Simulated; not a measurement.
# Fe2Rb2S4, PBE: a self-consistent calculation at fixed positions

Program: an electronic-structure code (development build), plane waves with its own PAW datasets. The cell matches entry 1008341 of the Crystallography Open Database, at 1.016 times its volume per atom.

## Input

Lengths are in Å, energies in eV and positions fractional. Keys for the starting density, mixing and convergence are left out.

```yaml
crystal:
  lattice:
    - [3.641601, 5.91201, 0.0]
    - [3.641601, -5.91201, 0.0]
    - [2.054255, 0.0, -5.084459]
  atoms:
    - { symbol: Fe, position: [0.0, 0.0, 0.75] }
    - { symbol: Fe, position: [0.0, 0.0, 0.25] }
    - { symbol: Rb, position: [0.355, 0.645, 0.75] }
    - { symbol: Rb, position: [0.645, 0.355, 0.25] }
    - { symbol: S, position: [0.312, 0.106, 0.9] }
    - { symbol: S, position: [0.894, 0.688, 0.6] }
    - { symbol: S, position: [0.688, 0.894, 0.1] }
    - { symbol: S, position: [0.106, 0.312, 0.4] }
kpoints:
  mp_grid: { grid: [3, 3, 4], shift: [0.5, 0.5, 0.0] }
magnetization:
  spin_polarized: false
scf:
  occupations: { method: fermi_dirac }
  lower_state_search: "off"
hamiltonian:
  pseudopotentials: { kind: paw }
  xc: pbe
basis:
  ecutwfc: 420
```

## Result

- Free energy: -19108.7389 eV per cell, -2388.5924 eV per atom (its zero depends on the PAW datasets)
- Energy extrapolated to zero smearing: -19108.5789 eV per cell
- Valence electrons: 74
- k-points at the start of the run: 14
- Spin: not polarised

Electrons near each atom are the smooth valence density's integral over a sphere (radii in Å: Fe 1.40, Rb 1.40, S 1.32). The spheres may overlap, only waves up to 11 Å⁻¹ are summed, and the values aren't ionic charges.

| Atom | Electrons |
|---|---|
| Fe 1 | 15.71 |
| Fe 2 | 15.71 |
| Rb 3 | 7.45 |
| Rb 4 | 7.45 |
| S 5 | 5.25 |
| S 6 | 5.25 |
| S 7 | 5.25 |
| S 8 | 5.25 |

Long-wave Fourier components of the smooth valence density, as its integral over the cell times exp(-iG·r), in electrons:

| h k l | d, Å | Re | Im |
|---|---|---|---|
| 1 -1 0 | 5.912 | 30.8 | 0.00 |
| 0 1 0 | 5.864 | 24.2 | 0.00 |
| 1 0 0 | 5.864 | 24.2 | 0.00 |
| 0 1 1 | 4.665 | -3.17 | 0.00 |
| 1 0 1 | 4.665 | 3.17 | 0.00 |
| 1 -1 1 | 3.855 | -2.18 | 0.00 |
| 1 -1 -1 | 3.855 | 2.18 | 0.00 |
| 1 -2 0 | 3.404 | 31.8 | 0.00 |
| 2 -1 0 | 3.404 | 31.8 | 0.00 |
| 1 1 0 | 3.376 | 22.9 | 0.00 |
| 0 1 -1 | 3.341 | 14.5 | 0.00 |
| 1 0 -1 | 3.341 | -14.5 | 0.00 |
| 1 -2 -1 | 3.113 | 3.04 | 0.00 |
| 2 -1 1 | 3.113 | -3.04 | 0.00 |

This state isn't known to be the ground state.
